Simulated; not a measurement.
# CaTiO3, a composed functional: a self-consistent calculation at fixed positions

Program: an electronic-structure code (development build), plane waves with its own PAW datasets. The cell is strained, with displaced atoms. It was generated, and needn't be a real material.

## Input

Lengths are in Å, energies in eV and positions fractional. Keys for the starting density, mixing and convergence are left out.

```yaml
crystal:
  lattice:
    - [4.106239, 0.013924, -0.057796]
    - [0.013924, 4.01147, -0.028467]
    - [-0.057796, -0.028467, 3.962244]
  atoms:
    - { symbol: Ca, position: [0.991221, 0.992592, 0.995412] }
    - { symbol: Ti, position: [0.50439, 0.491238, 0.493158], spin: 1.0 }
    - { symbol: O, position: [0.996134, 0.507414, 0.497819] }
    - { symbol: O, position: [0.502948, 0.992428, 0.485617] }
    - { symbol: O, position: [0.496277, 0.505671, 0.986318] }
kpoints:
  mp_grid: { grid: [3, 3, 3], shift: [0, 0, 0] }
magnetization:
  spin_polarized: true
scf:
  occupations: { method: fermi_dirac, width: 0.0672 }
hamiltonian:
  pseudopotentials: { kind: paw }
  xc: { exchange: pbesol, correlation: pbesol, exx: { coeff: 0.123 } }
basis:
  ecutwfc: 420
```

## Result

The hybrid ran on the mesh above. Its free energy and density were then corrected to a 5×5×5 mesh, by adding the change that a PBEsol run showed between the two meshes.

- Free energy: -5967.7006 eV per cell, -1193.5401 eV per atom (its zero depends on the PAW datasets)
- Valence electrons: 40
- k-points at the start of the run: 14
- Spin: collinear, with every site's spin moment under 0.01 μB

Electrons near each atom are the smooth valence density's integral over a sphere (radii in Å: Ca 1.40, Ti 1.40, O 0.95). The spheres may overlap, only waves up to 11 Å⁻¹ are summed, and the values aren't ionic charges.

| Atom | Electrons |
|---|---|
| Ca 1 | 8.24 |
| Ti 2 | 11.53 |
| O 3 | 5.65 |
| O 4 | 5.67 |
| O 5 | 5.68 |

Long-wave Fourier components of the smooth valence density, as the integral over the cell of the density times exp(-iG·r), in electrons:

| h k l | d, Å | Re | Im |
|---|---|---|---|
| 1 0 0 | 4.105 | -7.04 | 0.73 |
| 0 1 0 | 4.011 | -6.97 | 0.53 |
| 0 0 1 | 3.961 | -6.95 | -0.26 |
| 1 0 -1 | 2.892 | 7.80 | -0.59 |
| 1 1 0 | 2.878 | 7.78 | 0.66 |
| 1 -1 0 | 2.860 | 7.75 | -0.29 |
| 0 1 -1 | 2.838 | 7.74 | 0.65 |
| 1 0 1 | 2.810 | 7.65 | 0.21 |
| 0 1 1 | 2.799 | 7.62 | 0.10 |
| 1 1 -1 | 2.363 | 9.77 | -0.31 |
| 1 -1 -1 | 2.329 | 9.63 | 0.17 |
| 1 -1 1 | 2.308 | 9.47 | 1.31 |
| 1 1 1 | 2.296 | 9.40 | 0.83 |
| 2 0 0 | 2.052 | 17.9 | 0.33 |

This state isn't known to be the ground state. A hybrid can settle in a wrong state on a partly filled d or f shell, so these values are doubtful.
